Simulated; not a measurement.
# HGeSrGaScF3, r2SCAN: a self-consistent calculation at fixed positions

Program: an electronic-structure code (development build), plane waves with its own PAW datasets. The cell is a stack of two films. It was generated, and needn't be a real material.

## Input

Lengths are in Å, energies in eV and positions fractional. Keys for the starting density, mixing and convergence are left out.

```yaml
crystal:
  lattice:
    - [5.215954, -0.210718, 0.057889]
    - [0.162793, -4.103069, 0.063456]
    - [0.077429, -0.109861, 7.25878]
  atoms:
    - { symbol: H, position: [0.889079, 0.01079, 0.416967] }
    - { symbol: Ge, position: [0.403239, 0.992084, 0.082743] }
    - { symbol: Sr, position: [0.001705, 0.526876, 0.241535] }
    - { symbol: Ga, position: [0.567537, 0.039788, 0.422329] }
    - { symbol: Sc, position: [0.635428, 0.301045, 0.618089] }
    - { symbol: F, position: [0.397243, 0.309823, 0.81235] }
    - { symbol: F, position: [0.895631, 0.29549, 0.834115] }
    - { symbol: F, position: [0.634283, 0.810743, 0.638017] }
kpoints:
  mp_grid: { grid: [4, 5, 3], shift: [0.0, 0.5, 0.0] }
magnetization:
  spin_polarized: false
scf:
  occupations: { method: fermi_dirac }
  lower_state_search: "off"
hamiltonian:
  pseudopotentials: { kind: paw }
  xc: r2scan
basis:
  ecutwfc: 500
```

## Result

- Free energy: -16232.1766 eV per cell, -2029.0221 eV per atom (its zero depends on the PAW datasets)
- Energy extrapolated to zero smearing: -16232.1168 eV per cell
- Valence electrons: 70
- k-points at the start of the run: 31
- Spin: not polarised

Electrons near each atom are the smooth valence density's integral over a sphere (radii in Å: H 0.66, Ge 1.40, Sr 1.40, Ga 1.40, Sc 1.40, F 0.96). The spheres may overlap, only waves up to 11 Å⁻¹ are summed, and the values aren't ionic charges.

| Atom | Electrons |
|---|---|
| H 1 | 0.71 |
| Ge 2 | 12.57 |
| Sr 3 | 8.03 |
| Ga 4 | 13.42 |
| Sc 5 | 10.79 |
| F 6 | 6.74 |
| F 7 | 6.67 |
| F 8 | 6.84 |

Long-wave Fourier components of the smooth valence density, as its integral over the cell times exp(-iG·r), in electrons:

| h k l | d, Å | Re | Im |
|---|---|---|---|
| 0 0 1 | 7.255 | -5.10 | 2.85 |
| 1 0 0 | 5.203 | -22.3 | 9.67 |
| 1 0 1 | 4.269 | -0.85 | -21.1 |
| 1 0 -1 | 4.189 | 15.8 | -12.4 |
| 0 1 0 | 4.092 | 12.0 | -14.6 |
| 0 0 2 | 3.627 | -2.04 | -4.18 |
| 0 1 1 | 3.610 | 8.74 | -8.77 |
| 0 1 -1 | 3.520 | -12.2 | 7.45 |
| 1 1 0 | 3.348 | -18.3 | 2.03 |
| 1 -1 0 | 3.099 | -22.0 | -4.19 |
| 1 1 1 | 3.084 | -1.61 | 0.09 |
| 1 0 2 | 3.004 | -12.0 | 8.44 |
| 1 1 -1 | 2.998 | -1.61 | -23.5 |
| 1 0 -2 | 2.948 | -11.4 | -8.21 |

This state isn't known to be the ground state.
